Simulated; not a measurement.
# Yb2Cs2Se6Zn2, PBE: a self-consistent calculation at fixed positions

Program: an electronic-structure code (development build), plane waves with its own PAW datasets. The cell is strained, with displaced atoms. It was generated, and needn't be a real material.

## Input

Lengths are in Å, energies in eV and positions fractional. Keys for the starting density, mixing and convergence are left out.

```yaml
crystal:
  lattice:
    - [4.040068, 0.005756, -0.002857]
    - [2.008913, -7.834398, -0.021077]
    - [0.007558, -0.026902, -10.794975]
  atoms:
    - { symbol: Yb, position: [0.023767, 0.014542, 0.998733] }
    - { symbol: Yb, position: [0.01162, 0.001687, 0.500025] }
    - { symbol: Cs, position: [0.761662, 0.494157, 0.739911] }
    - { symbol: Cs, position: [0.217512, 0.488528, 0.256075] }
    - { symbol: Se, position: [0.343282, 0.235071, 0.922963] }
    - { symbol: Se, position: [0.606021, 0.77289, 0.440207] }
    - { symbol: Se, position: [0.623325, 0.754938, 0.062108] }
    - { symbol: Se, position: [0.320655, 0.245459, 0.5626] }
    - { symbol: Se, position: [0.046682, 0.910246, 0.769823] }
    - { symbol: Se, position: [0.951228, 0.096466, 0.263253] }
    - { symbol: Zn, position: [0.432543, 0.089305, 0.754808] }
    - { symbol: Zn, position: [0.588194, 0.898159, 0.239585] }
kpoints:
  mp_grid: { grid: [5, 3, 2], shift: [0.5, 0.5, 0.0] }
magnetization:
  spin_polarized: false
scf:
  occupations: { method: fermi_dirac }
  lower_state_search: "off"
hamiltonian:
  pseudopotentials: { kind: paw }
  xc: pbe
basis:
  ecutwfc: 420
```

## Result

- Free energy: -78397.6350 eV per cell, -6533.1363 eV per atom (its zero depends on the PAW datasets)
- Energy extrapolated to zero smearing: -78397.4166 eV per cell
- Valence electrons: 186
- k-points at the start of the run: 16
- Spin: not polarised

Electrons near each atom are the smooth valence density's integral over a sphere (radii in Å: Yb 1.40, Cs 1.40, Se 1.40, Zn 1.40). The spheres may overlap, only waves up to 11 Å⁻¹ are summed, and the values aren't ionic charges.

| Atom | Electrons |
|---|---|
| Yb 1 | 22.10 |
| Yb 2 | 22.08 |
| Cs 3 | 6.71 |
| Cs 4 | 6.70 |
| Se 5 | 15.34 |
| Se 6 | 15.14 |
| Se 7 | 15.12 |
| Se 8 | 15.12 |
| Se 9 | 15.19 |
| Se 10 | 15.14 |
| Zn 11 | 11.73 |
| Zn 12 | 11.55 |

Long-wave Fourier components of the smooth valence density, as its integral over the cell times exp(-iG·r), in electrons:

| h k l | d, Å | Re | Im |
|---|---|---|---|
| 0 0 1 | 10.795 | 0.23 | 1.70 |
| 0 1 0 | 7.837 | 77.7 | -2.96 |
| 0 1 1 | 6.357 | 20.5 | 1.68 |
| 0 1 -1 | 6.327 | -18.0 | 0.10 |
| 0 0 2 | 5.397 | 19.3 | 6.46 |
| 0 1 2 | 4.456 | 16.7 | 7.16 |
| 0 1 -2 | 4.435 | 11.7 | -5.69 |
| 0 2 0 | 3.919 | 12.9 | -1.42 |
| 1 0 0 | 3.915 | 14.4 | -8.16 |
| 1 1 0 | 3.909 | -0.28 | -12.5 |
| 0 2 1 | 3.689 | -1.92 | -3.07 |
| 1 0 1 | 3.680 | 21.9 | 0.73 |
| 1 0 -1 | 3.680 | -23.4 | -0.73 |
| 1 1 1 | 3.679 | -11.5 | -2.90 |

This state isn't known to be the ground state.
